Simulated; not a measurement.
# Ir2CB2CeCo3Cr3P3, PBE: a self-consistent calculation at fixed positions

Program: an electronic-structure code (development build), plane waves with its own PAW datasets. The cell is a stack of two films. It was generated, and needn't be a real material.

## Input

Lengths are in Å, energies in eV and positions fractional. Keys for the starting density, mixing and convergence are left out.

```yaml
crystal:
  lattice:
    - [3.846441, -0.074799, 0.053859]
    - [1.115273, -5.638557, 0.001862]
    - [0.139294, 0.020271, 9.860367]
  atoms:
    - { symbol: Ir, position: [0.133396, 0.396052, 0.122265] }
    - { symbol: Ir, position: [0.56198, 0.524003, 0.303959] }
    - { symbol: C, position: [0.390256, 0.844101, 0.029056] }
    - { symbol: B, position: [0.521817, 0.582547, 0.080382] }
    - { symbol: B, position: [0.15706, 0.343809, 0.351026] }
    - { symbol: Ce, position: [0.858086, 0.947491, 0.217065] }
    - { symbol: Co, position: [0.190945, 0.547264, 0.476662] }
    - { symbol: Co, position: [0.203354, 0.052472, 0.739683] }
    - { symbol: Co, position: [0.19906, 0.431734, 0.877171] }
    - { symbol: Cr, position: [0.693302, 0.386835, 0.655167] }
    - { symbol: Cr, position: [0.692789, 0.888822, 0.573283] }
    - { symbol: Cr, position: [0.710537, 0.753378, 0.879796] }
    - { symbol: P, position: [0.68826, 0.185759, 0.878328] }
    - { symbol: P, position: [0.205816, 0.174322, 0.526948] }
    - { symbol: P, position: [0.195186, 0.67357, 0.697542] }
kpoints:
  mp_grid: { grid: [5, 3, 2], shift: [0.5, 0.0, 0.0] }
magnetization:
  spin_polarized: false
scf:
  occupations: { method: fermi_dirac }
  lower_state_search: "off"
hamiltonian:
  pseudopotentials: { kind: paw }
  xc: pbe
basis:
  ecutwfc: 420
```

## Result

- Free energy: -58785.5416 eV per cell, -3919.0361 eV per atom (its zero depends on the PAW datasets)
- Energy extrapolated to zero smearing: -58785.1926 eV per cell
- Valence electrons: 164
- k-points at the start of the run: 16
- Spin: not polarised

Electrons near each atom are the smooth valence density's integral over a sphere (radii in Å: Ir 1.40, C 1.06, B 1.15, Ce 1.40, Co 1.39, Cr 1.40, P 1.39). The spheres may overlap, only waves up to 11 Å⁻¹ are summed, and the values aren't ionic charges.

| Atom | Electrons |
|---|---|
| Ir 1 | 16.12 |
| Ir 2 | 16.29 |
| C 3 | 3.79 |
| B 4 | 3.26 |
| B 5 | 3.46 |
| Ce 6 | 9.26 |
| Co 7 | 17.76 |
| Co 8 | 17.13 |
| Co 9 | 17.24 |
| Cr 10 | 13.50 |
| Cr 11 | 13.38 |
| Cr 12 | 13.65 |
| P 13 | 4.78 |
| P 14 | 5.17 |
| P 15 | 5.14 |

Long-wave Fourier components of the smooth valence density, as its integral over the cell times exp(-iG·r), in electrons:

| h k l | d, Å | Re | Im |
|---|---|---|---|
| 0 0 1 | 9.857 | -5.00 | 18.7 |
| 0 1 0 | 5.616 | -31.3 | 0.12 |
| 0 0 2 | 4.929 | -9.96 | -0.33 |
| 0 1 -1 | 4.890 | -3.16 | -21.9 |
| 0 1 1 | 4.869 | 2.56 | 13.8 |
| 1 0 0 | 3.758 | 1.78 | -14.4 |
| 0 1 -2 | 3.714 | -2.51 | 27.2 |
| 0 1 2 | 3.695 | -20.6 | -4.96 |
| 1 0 1 | 3.545 | 8.67 | -3.90 |
| 1 1 0 | 3.485 | -18.7 | 7.28 |
| 1 0 -1 | 3.478 | 2.35 | -7.06 |
| 1 1 1 | 3.310 | -6.16 | -15.9 |
| 0 0 3 | 3.286 | -15.6 | 10.5 |
| 1 1 -1 | 3.262 | -24.9 | 4.63 |

This state isn't known to be the ground state.
